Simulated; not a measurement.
# Nd4Pb2Zn10, PBE: a self-consistent calculation at fixed positions

Program: an electronic-structure code (development build), plane waves with its own PAW datasets. The cell is strained, with displaced atoms. It was generated, and needn't be a real material.

## Input

Lengths are in Å, energies in eV and positions fractional. Keys for the starting density, mixing and convergence are left out.

```yaml
crystal:
  lattice:
    - [4.484281, -0.020793, -0.025328]
    - [2.280893, -8.432521, 0.016502]
    - [0.051792, 0.032001, -9.205841]
  atoms:
    - { symbol: Nd, position: [0.847409, 0.364488, 0.76895] }
    - { symbol: Nd, position: [0.149461, 0.608482, 0.23473] }
    - { symbol: Nd, position: [0.984735, 0.027724, 0.011219] }
    - { symbol: Nd, position: [0.082669, 0.01487, 0.488341] }
    - { symbol: Pb, position: [0.480388, 0.100188, 0.706259] }
    - { symbol: Pb, position: [0.509546, 0.910913, 0.245182] }
    - { symbol: Zn, position: [0.160933, 0.663073, 0.881496] }
    - { symbol: Zn, position: [0.82284, 0.353998, 0.377925] }
    - { symbol: Zn, position: [0.823933, 0.374255, 0.109903] }
    - { symbol: Zn, position: [0.179711, 0.606916, 0.613798] }
    - { symbol: Zn, position: [0.312491, 0.33281, 0.990284] }
    - { symbol: Zn, position: [0.695871, 0.676196, 0.452712] }
    - { symbol: Zn, position: [0.640245, 0.680333, 0.005842] }
    - { symbol: Zn, position: [0.306067, 0.299185, 0.540636] }
    - { symbol: Zn, position: [0.620231, 0.752965, 0.76627] }
    - { symbol: Zn, position: [0.35371, 0.217455, 0.261238] }
kpoints:
  mp_grid: { grid: [4, 2, 2], shift: [0.0, 0.5, 0.0] }
magnetization:
  spin_polarized: false
scf:
  occupations: { method: fermi_dirac }
  lower_state_search: "off"
hamiltonian:
  pseudopotentials: { kind: paw }
  xc: pbe
basis:
  ecutwfc: 420
```

## Result

- Free energy: -86322.9171 eV per cell, -5395.1823 eV per atom (its zero depends on the PAW datasets)
- Energy extrapolated to zero smearing: -86321.6224 eV per cell
- Valence electrons: 204
- k-points at the start of the run: 8
- Spin: not polarised

Electrons near each atom are the smooth valence density's integral over a sphere (radii in Å: Nd 1.40, Pb 1.40, Zn 1.40). The spheres may overlap, only waves up to 11 Å⁻¹ are summed, and the values aren't ionic charges.

| Atom | Electrons |
|---|---|
| Nd 1 | 11.55 |
| Nd 2 | 11.53 |
| Nd 3 | 11.49 |
| Nd 4 | 11.60 |
| Pb 5 | 12.37 |
| Pb 6 | 12.30 |
| Zn 7 | 11.38 |
| Zn 8 | 11.30 |
| Zn 9 | 11.43 |
| Zn 10 | 11.21 |
| Zn 11 | 11.34 |
| Zn 12 | 11.21 |
| Zn 13 | 11.42 |
| Zn 14 | 11.63 |
| Zn 15 | 11.26 |
| Zn 16 | 11.31 |

Long-wave Fourier components of the smooth valence density, as its integral over the cell times exp(-iG·r), in electrons:

| h k l | d, Å | Re | Im |
|---|---|---|---|
| 0 0 1 | 9.205 | 1.15 | -2.52 |
| 0 1 0 | 8.422 | -18.3 | -5.92 |
| 0 1 -1 | 6.235 | 2.84 | 8.48 |
| 0 1 1 | 6.192 | -13.6 | 3.26 |
| 0 0 2 | 4.603 | 2.83 | -0.69 |
| 1 1 0 | 4.343 | -24.8 | -10.6 |
| 1 0 0 | 4.323 | -3.55 | -6.47 |
| 0 2 0 | 4.211 | -23.5 | -9.02 |
| 0 1 -2 | 4.051 | 4.50 | 0.03 |
| 0 1 2 | 4.027 | -15.2 | -4.52 |
| 1 1 1 | 3.942 | -1.24 | 2.07 |
| 1 0 1 | 3.932 | 3.32 | 5.01 |
| 1 1 -1 | 3.914 | 17.9 | -2.02 |
| 1 0 -1 | 3.894 | -0.31 | 7.90 |

This state isn't known to be the ground state.
